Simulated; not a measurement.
# LaTb2Si4Ag6, PBEsol: a self-consistent calculation at fixed positions

Program: an electronic-structure code (development build), plane waves with its own PAW datasets. The cell is a known structure type with other elements put in, at an estimated volume. It was generated, and needn't be a real material.

## Input

Lengths are in Å, energies in eV and positions fractional. Keys for the starting density, mixing and convergence are left out.

```yaml
crystal:
  lattice:
    - [4.483031, 0.0, 0.0]
    - [-2.241516, 3.882424, 0.0]
    - [-2.241516, 1.294141, 18.340936]
  atoms:
    - { symbol: La, position: [0.0, 0.0, 0.0] }
    - { symbol: Tb, position: [0.43357, 0.56643, 0.30081] }
    - { symbol: Tb, position: [0.56643, 0.43357, 0.69919] }
    - { symbol: Si, position: [0.13491, 0.86509, 0.40473] }
    - { symbol: Si, position: [0.86509, 0.13491, 0.59527] }
    - { symbol: Ag, position: [0.68206, 0.31794, 0.04608] }
    - { symbol: Ag, position: [0.31794, 0.68206, 0.95392] }
    - { symbol: Ag, position: [0.81494, 0.18506, 0.44472] }
    - { symbol: Ag, position: [0.18506, 0.81494, 0.55528] }
    - { symbol: Si, position: [0.73371, 0.26629, 0.20103] }
    - { symbol: Si, position: [0.26629, 0.73371, 0.79897] }
    - { symbol: Ag, position: [0.04996, 0.95004, 0.14988] }
    - { symbol: Ag, position: [0.95004, 0.04996, 0.85012] }
kpoints:
  mp_grid: { grid: [5, 5, 1], shift: [0.5, 0.5, 0.5] }
magnetization:
  spin_polarized: false
scf:
  occupations: { method: fermi_dirac, width: 0.0282 }
  lower_state_search: "off"
hamiltonian:
  pseudopotentials: { kind: paw }
  xc: pbesol
basis:
  ecutwfc: 420
```

## Result

- Free energy: -73440.5389 eV per cell, -5649.2722 eV per atom (its zero depends on the PAW datasets)
- Energy extrapolated to zero smearing: -73440.3591 eV per cell
- Valence electrons: 179
- k-points at the start of the run: 9
- Spin: not polarised

Electrons near each atom are the smooth valence density's integral over a sphere (radii in Å: La 1.40, Tb 1.40, Si 1.40, Ag 1.40). The spheres may overlap, only waves up to 11 Å⁻¹ are summed, and the values aren't ionic charges.

| Atom | Electrons |
|---|---|
| La 1 | 8.63 |
| Tb 2 | 16.73 |
| Tb 3 | 16.73 |
| Si 4 | 3.02 |
| Si 5 | 3.02 |
| Ag 6 | 18.27 |
| Ag 7 | 18.27 |
| Ag 8 | 18.00 |
| Ag 9 | 18.00 |
| Si 10 | 3.01 |
| Si 11 | 3.01 |
| Ag 12 | 18.04 |
| Ag 13 | 18.04 |

Long-wave Fourier components of the smooth valence density, as its integral over the cell times exp(-iG·r), in electrons:

| h k l | d, Å | Re | Im |
|---|---|---|---|
| 0 0 1 | 18.341 | 17.6 | 0.00 |
| 0 0 2 | 9.171 | 25.0 | 0.00 |
| 0 0 3 | 6.114 | 4.11 | 0.00 |
| 0 0 4 | 4.585 | 6.36 | 0.00 |
| 0 1 0 | 3.873 | 10.1 | 0.00 |
| 1 0 0 | 3.873 | 10.1 | 0.00 |
| 1 -1 -1 | 3.873 | 10.1 | 0.00 |
| 0 1 1 | 3.844 | 4.43 | 0.00 |
| 1 0 -1 | 3.844 | 4.43 | 0.00 |
| 1 -1 0 | 3.844 | 4.42 | 0.00 |
| 0 1 -1 | 3.736 | 5.91 | 0.00 |
| 1 0 1 | 3.736 | 5.91 | 0.00 |
| 1 -1 -2 | 3.736 | 5.92 | 0.00 |
| 0 0 5 | 3.668 | -6.38 | 0.00 |

This state isn't known to be the ground state.
